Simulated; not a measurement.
# Hf2Sb4, PBE with spin-orbit coupling: a self-consistent calculation at fixed positions

Program: an electronic-structure code (development build), plane waves with its own PAW datasets. The cell is a known structure type with other elements put in, at an estimated volume. It was generated, and needn't be a real material.

## Input

Lengths are in Å, energies in eV and positions fractional. Keys for the starting density, mixing and convergence are left out.

```yaml
crystal:
  lattice:
    - [4.287829, 0.0, 0.0]
    - [2.143915, -8.43091, 0.0]
    - [0.0, 0.0, -4.247821]
  atoms:
    - { symbol: Hf, position: [0.106, 0.788, 0.75] }
    - { symbol: Hf, position: [0.894, 0.212, 0.25] }
    - { symbol: Sb, position: [0.75, 0.5, 0.75] }
    - { symbol: Sb, position: [0.25, 0.5, 0.25] }
    - { symbol: Sb, position: [0.441, 0.118, 0.75] }
    - { symbol: Sb, position: [0.559, 0.882, 0.25] }
kpoints:
  mp_grid: { grid: [4, 2, 4], shift: [0.0, 0.0, 0.5] }
magnetization:
  noncollinear: true
  spin_orbit: true
scf:
  occupations: { method: cold, width: 0.0877 }
hamiltonian:
  pseudopotentials: { kind: paw_fr }
  xc: pbe
basis:
  ecutwfc: 420
```

## Result

- Free energy: -57427.4136 eV per cell, -9571.2356 eV per atom (its zero depends on the PAW datasets)
- Energy extrapolated to zero smearing: -57427.4143 eV per cell
- Valence electrons: 112
- k-points at the start of the run: 12
- Spin: spinor wavefunctions, with every site's spin moment under 0.01 μB

Electrons near each atom are the smooth valence density's integral over a sphere (radii in Å: Hf 1.40, Sb 1.40). The spheres may overlap, only waves up to 11 Å⁻¹ are summed, and the values aren't ionic charges.

| Atom | Electrons |
|---|---|
| Hf 1 | 23.74 |
| Hf 2 | 23.74 |
| Sb 3 | 13.14 |
| Sb 4 | 13.14 |
| Sb 5 | 13.18 |
| Sb 6 | 13.18 |

Long-wave Fourier components of the smooth valence density, as its integral over the cell times exp(-iG·r), in electrons:

| h k l | d, Å | Re | Im |
|---|---|---|---|
| 0 1 0 | 8.431 | 4.26 | 0.00 |
| 0 2 0 | 4.215 | -12.5 | 0.00 |
| 1 0 0 | 4.156 | 11.7 | 0.00 |
| 1 1 0 | 4.156 | 11.7 | 0.00 |
| 0 1 1 | 3.793 | -24.2 | 0.00 |
| 0 1 -1 | 3.793 | 24.2 | 0.00 |
| 1 -1 0 | 3.409 | -24.2 | 0.00 |
| 1 2 0 | 3.409 | -24.2 | 0.00 |
| 0 2 1 | 2.992 | 1.90 | 0.00 |
| 0 2 -1 | 2.992 | -1.90 | 0.00 |
| 1 0 1 | 2.970 | 9.95 | 0.00 |
| 1 0 -1 | 2.970 | -9.95 | 0.00 |
| 1 1 1 | 2.970 | -9.93 | 0.00 |
| 1 1 -1 | 2.970 | 9.93 | 0.00 |

This state isn't known to be the ground state.
